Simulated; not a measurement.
# VF3, PBE +U: a self-consistent calculation at fixed positions

Program: an electronic-structure code (development build), plane waves with its own PAW datasets. The cell is a known structure type with other elements put in, at an estimated volume. It was generated, and needn't be a real material.

## Input

Lengths are in Å, energies in eV and positions fractional. Keys for the starting density, mixing and convergence are left out.

```yaml
crystal:
  lattice:
    - [3.97214753, 0.0, 0.0]
    - [0.0, 3.97214753, 0.0]
    - [0.0, 0.0, 3.97214753]
  atoms:
    - { symbol: V, position: [0.0, 0.0, 0.0], spin: 2.0 }
    - { symbol: F, position: [0.5, 0.0, 0.0] }
    - { symbol: F, position: [0.0, 0.5, 0.0] }
    - { symbol: F, position: [0.0, 0.0, 0.5] }
kpoints:
  mp_grid: { grid: [5, 5, 5], shift: [0.5, 0.5, 0.5] }
magnetization:
  spin_polarized: true
scf:
  occupations: { method: gaussian, width: 0.0141 }
hamiltonian:
  pseudopotentials: { kind: paw }
  xc: pbe
  hubbard:
    projectors: all-electron-ortho-atomic
    sites: [{ species: V, l: d, u_eff: 2.5 }]
basis:
  ecutwfc: 420
```

## Result

- Free energy: -5339.2300 eV per cell, -1334.8075 eV per atom (its zero depends on the PAW datasets)
- Energy extrapolated to zero smearing: -5339.2300 eV per cell
- Valence electrons: 34
- k-points at the start of the run: 63 (the crystal's symmetry wasn't imposed)
- Spin: collinear
- Total spin moment of the cell: about 2.0 μB

Electrons near each atom are the smooth valence density's integral over a sphere (radii in Å: V 1.40, F 0.96). The spheres may overlap, only waves up to 11 Å⁻¹ are summed, and the values aren't ionic charges. The spin moments are the program's own, from other spheres that don't overlap.

| Atom | Electrons | Spin moment, μB |
|---|---|---|
| V 1 | 12.40 | 1.57 |
| F 2 | 6.74 | 0.01 |
| F 3 | 6.74 | 0.01 |
| F 4 | 6.74 | 0.01 |

Eigenvalues of the Hubbard occupation matrices (spin up; spin down):

- V 1 3d: 0.12 0.18 0.18 0.99 0.99; 0.07 0.07 0.08 0.16 0.16

Long-wave Fourier components of the smooth valence density, as the integral over the cell of the density times exp(-iG·r), in electrons:

| h k l | d, Å | Re | Im |
|---|---|---|---|
| 0 0 1 | 3.972 | 15.6 | 0.00 |
| 0 1 0 | 3.972 | 15.6 | 0.00 |
| 1 0 0 | 3.972 | 15.6 | 0.00 |
| 0 1 1 | 2.809 | 2.52 | 0.00 |
| 0 1 -1 | 2.809 | 2.42 | 0.00 |
| 1 0 1 | 2.809 | 2.52 | 0.00 |
| 1 0 -1 | 2.809 | 2.42 | 0.00 |
| 1 1 0 | 2.809 | 2.52 | 0.00 |
| 1 -1 0 | 2.809 | 2.42 | 0.00 |
| 1 1 1 | 2.293 | -7.01 | 0.00 |
| 1 1 -1 | 2.293 | -7.08 | 0.00 |
| 1 -1 1 | 2.293 | -7.08 | 0.00 |
| 1 -1 -1 | 2.293 | -7.08 | 0.00 |
| 0 0 2 | 1.986 | 17.6 | 0.00 |

This state isn't known to be the ground state.
